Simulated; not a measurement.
# Ta2Er2O8, PBE: a self-consistent calculation at fixed positions

Program: an electronic-structure code (development build), plane waves with its own PAW datasets. The cell is strained, with displaced atoms. It was generated, and needn't be a real material.

## Input

Lengths are in Å, energies in eV and positions fractional. Keys for the starting density, mixing and convergence are left out.

```yaml
crystal:
  lattice:
    - [5.397292, 0.004243, -0.004605]
    - [0.004366, 5.379149, 0.141709]
    - [-0.588393, 0.13156, 5.070389]
  atoms:
    - { symbol: Ta, position: [0.257509, 0.292939, 0.012312] }
    - { symbol: Ta, position: [0.759692, 0.701609, 0.018351] }
    - { symbol: Er, position: [0.240016, 0.777171, 0.49361] }
    - { symbol: Er, position: [0.748023, 0.233322, 0.507269] }
    - { symbol: O, position: [0.508253, 0.440561, 0.263205] }
    - { symbol: O, position: [0.016194, 0.426832, 0.745691] }
    - { symbol: O, position: [0.520825, 0.577903, 0.751961] }
    - { symbol: O, position: [0.989319, 0.564244, 0.279674] }
    - { symbol: O, position: [0.098772, 0.080635, 0.262011] }
    - { symbol: O, position: [0.389746, 0.070483, 0.736255] }
    - { symbol: O, position: [0.910926, 0.922223, 0.762162] }
    - { symbol: O, position: [0.606091, 0.931864, 0.254715] }
kpoints:
  mp_grid: { grid: [4, 4, 4], shift: [0.0, 0.0, 0.5] }
magnetization:
  spin_polarized: false
scf:
  occupations: { method: fermi_dirac }
  lower_state_search: "off"
hamiltonian:
  pseudopotentials: { kind: paw }
  xc: pbe
basis:
  ecutwfc: 420
```

## Result

- Free energy: -48588.3370 eV per cell, -4049.0281 eV per atom (its zero depends on the PAW datasets)
- Energy extrapolated to zero smearing: -48587.7030 eV per cell
- Valence electrons: 118
- k-points at the start of the run: 32
- Spin: not polarised

Electrons near each atom are the smooth valence density's integral over a sphere (radii in Å: Ta 1.40, Er 1.40, O 0.95). The spheres may overlap, only waves up to 11 Å⁻¹ are summed, and the values aren't ionic charges.

| Atom | Electrons |
|---|---|
| Ta 1 | 11.61 |
| Ta 2 | 11.85 |
| Er 3 | 20.37 |
| Er 4 | 20.35 |
| O 5 | 5.83 |
| O 6 | 5.81 |
| O 7 | 5.79 |
| O 8 | 5.88 |
| O 9 | 5.76 |
| O 10 | 5.66 |
| O 11 | 5.72 |
| O 12 | 5.69 |

Long-wave Fourier components of the smooth valence density, as its integral over the cell times exp(-iG·r), in electrons:

| h k l | d, Å | Re | Im |
|---|---|---|---|
| 0 1 0 | 5.374 | -0.64 | -0.10 |
| 1 0 0 | 5.361 | 1.63 | 0.48 |
| 0 0 1 | 5.065 | -19.8 | -1.58 |
| 1 0 -1 | 3.916 | -1.06 | 0.23 |
| 1 1 0 | 3.810 | 11.5 | -0.98 |
| 0 1 1 | 3.786 | -7.06 | 1.10 |
| 1 -1 0 | 3.781 | -10.8 | -3.58 |
| 0 1 -1 | 3.593 | -8.92 | -0.23 |
| 1 0 1 | 3.485 | -0.82 | 0.77 |
| 1 -1 -1 | 3.219 | 44.7 | 2.86 |
| 1 1 -1 | 3.113 | -42.2 | -0.40 |
| 1 1 1 | 2.980 | -38.5 | 1.56 |
| 1 -1 1 | 2.870 | 39.0 | 1.16 |
| 0 2 0 | 2.687 | -14.6 | 0.88 |

This state isn't known to be the ground state.
